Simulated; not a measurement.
# ReF3, PBE: a self-consistent calculation at fixed positions

Program: an electronic-structure code (development build), plane waves with its own PAW datasets. The system is an isolated atom, molecule or cluster in a periodic box.

## Input

Lengths are in Å, energies in eV and positions fractional. Keys for the starting density, mixing and convergence are left out.

```yaml
crystal:
  lattice:
    - [10.877972, 0.0, 0.0]
    - [0.0, 10.877972, 0.0]
    - [0.0, 0.0, 10.877972]
  atoms:
    - { symbol: Re, position: [0.5, 0.5, 0.5], spin: 2 }
    - { symbol: F, position: [0.66024881, 0.5, 0.565832905] }
    - { symbol: F, position: [0.419875595, 0.63877954, 0.565832905] }
    - { symbol: F, position: [0.419875595, 0.36122046, 0.565832905] }
kpoints:
  mp_grid: { grid: [1, 1, 1], shift: [0.0, 0.0, 0.0] }
magnetization:
  spin_polarized: true
scf:
  occupations: { method: fermi_dirac }
hamiltonian:
  pseudopotentials: { kind: paw }
  xc: pbe
basis:
  ecutwfc: 420
```

## Result

- Free energy: -13288.1937 eV per cell, -3322.0484 eV per atom (its zero depends on the PAW datasets)
- Energy extrapolated to zero smearing: -13288.1775 eV per cell
- Valence electrons: 36
- k-points at the start of the run: 1
- Spin: collinear
- Total spin moment of the cell: about 2.0 μB

Electrons near each atom are the smooth valence density's integral over a sphere (radii in Å: Re 1.40, F 0.96). The spheres may overlap, only waves up to 11 Å⁻¹ are summed, and the values aren't ionic charges. The spin moments are the program's own, from other spheres that don't overlap.

| Atom | Electrons | Spin moment, μB |
|---|---|---|
| Re 1 | 13.80 | 0.87 |
| F 2 | 6.67 | 0.08 |
| F 3 | 6.67 | 0.08 |
| F 4 | 6.67 | 0.08 |

Long-wave Fourier components of the smooth valence density, as its integral over the cell times exp(-iG·r), in electrons:

| h k l | d, Å | Re | Im |
|---|---|---|---|
| 0 0 1 | 10.878 | -32.9 | 8.41 |
| 0 1 0 | 10.878 | -29.8 | 0.00 |
| 1 0 0 | 10.878 | -29.8 | -0.85 |
| 0 1 1 | 7.692 | 27.4 | -6.25 |
| 0 1 -1 | 7.692 | 27.4 | 6.25 |
| 1 0 1 | 7.692 | 27.7 | -5.48 |
| 1 0 -1 | 7.692 | 27.0 | 7.01 |
| 1 1 0 | 7.692 | 24.5 | -1.56 |
| 1 -1 0 | 7.692 | 24.5 | -1.56 |
| 1 1 1 | 6.280 | -22.0 | 5.82 |
| 1 1 -1 | 6.280 | -23.2 | -3.02 |
| 1 -1 1 | 6.280 | -22.0 | 5.82 |
| 1 -1 -1 | 6.280 | -23.2 | -3.02 |
| 0 0 2 | 5.439 | 24.9 | -14.5 |

This state isn't known to be the ground state.
